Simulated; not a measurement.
# SrF2, PBEsol: a self-consistent calculation at fixed positions

Program: an electronic-structure code (development build), plane waves with its own PAW datasets. The cell is strained, with displaced atoms. It was generated, and needn't be a real material.

## Input

Lengths are in Å, energies in eV and positions fractional. Keys for the starting density, mixing and convergence are left out.

```yaml
crystal:
  lattice:
    - [-0.061568, 2.89984, 2.979074]
    - [3.017824, -0.022915, 2.940421]
    - [2.979222, 2.822585, 0.015687]
  atoms:
    - { symbol: Sr, position: [0.965499, 0.017291, 0.079529] }
    - { symbol: F, position: [0.114287, 0.28256, 0.236526] }
    - { symbol: F, position: [0.714187, 0.685166, 0.759378] }
kpoints:
  mp_grid: { grid: [5, 5, 5], shift: [0.0, 0.0, 0.5] }
magnetization:
  spin_polarized: false
scf:
  occupations: { method: fermi_dirac }
  lower_state_search: "off"
hamiltonian:
  pseudopotentials: { kind: paw }
  xc: pbesol
basis:
  ecutwfc: 420
```

## Result

- Free energy: -5098.1279 eV per cell, -1699.3760 eV per atom (its zero depends on the PAW datasets)
- Energy extrapolated to zero smearing: -5098.1279 eV per cell
- Valence electrons: 24
- k-points at the start of the run: 63
- Spin: not polarised

Electrons near each atom are the smooth valence density's integral over a sphere (radii in Å: Sr 1.40, F 0.96). The spheres may overlap, only waves up to 11 Å⁻¹ are summed, and the values aren't ionic charges.

| Atom | Electrons |
|---|---|
| Sr 1 | 8.36 |
| F 2 | 6.77 |
| F 3 | 6.72 |

Long-wave Fourier components of the smooth valence density, as the integral over the cell of the density times exp(-iG·r), in electrons:

| h k l | d, Å | Re | Im |
|---|---|---|---|
| 1 0 0 | 3.474 | 8.56 | 3.10 |
| 0 1 0 | 3.413 | 1.83 | -0.90 |
| 1 1 1 | 3.380 | 4.22 | -2.55 |
| 0 0 1 | 3.353 | 5.53 | -2.50 |
| 0 1 1 | 3.028 | -6.90 | -3.96 |
| 1 1 0 | 2.951 | -4.25 | -6.09 |
| 1 0 1 | 2.871 | -4.26 | -6.53 |
| 1 0 -1 | 2.121 | 9.18 | 5.90 |
| 1 -1 0 | 2.119 | 8.83 | 3.78 |
| 1 2 1 | 2.106 | 8.31 | 4.42 |
| 2 1 1 | 2.077 | 5.36 | 6.72 |
| 1 1 2 | 2.049 | 7.94 | 3.11 |
| 0 1 -1 | 2.039 | 9.81 | 1.61 |
| 1 -1 -1 | 1.837 | -2.14 | -0.18 |

This state isn't known to be the ground state.
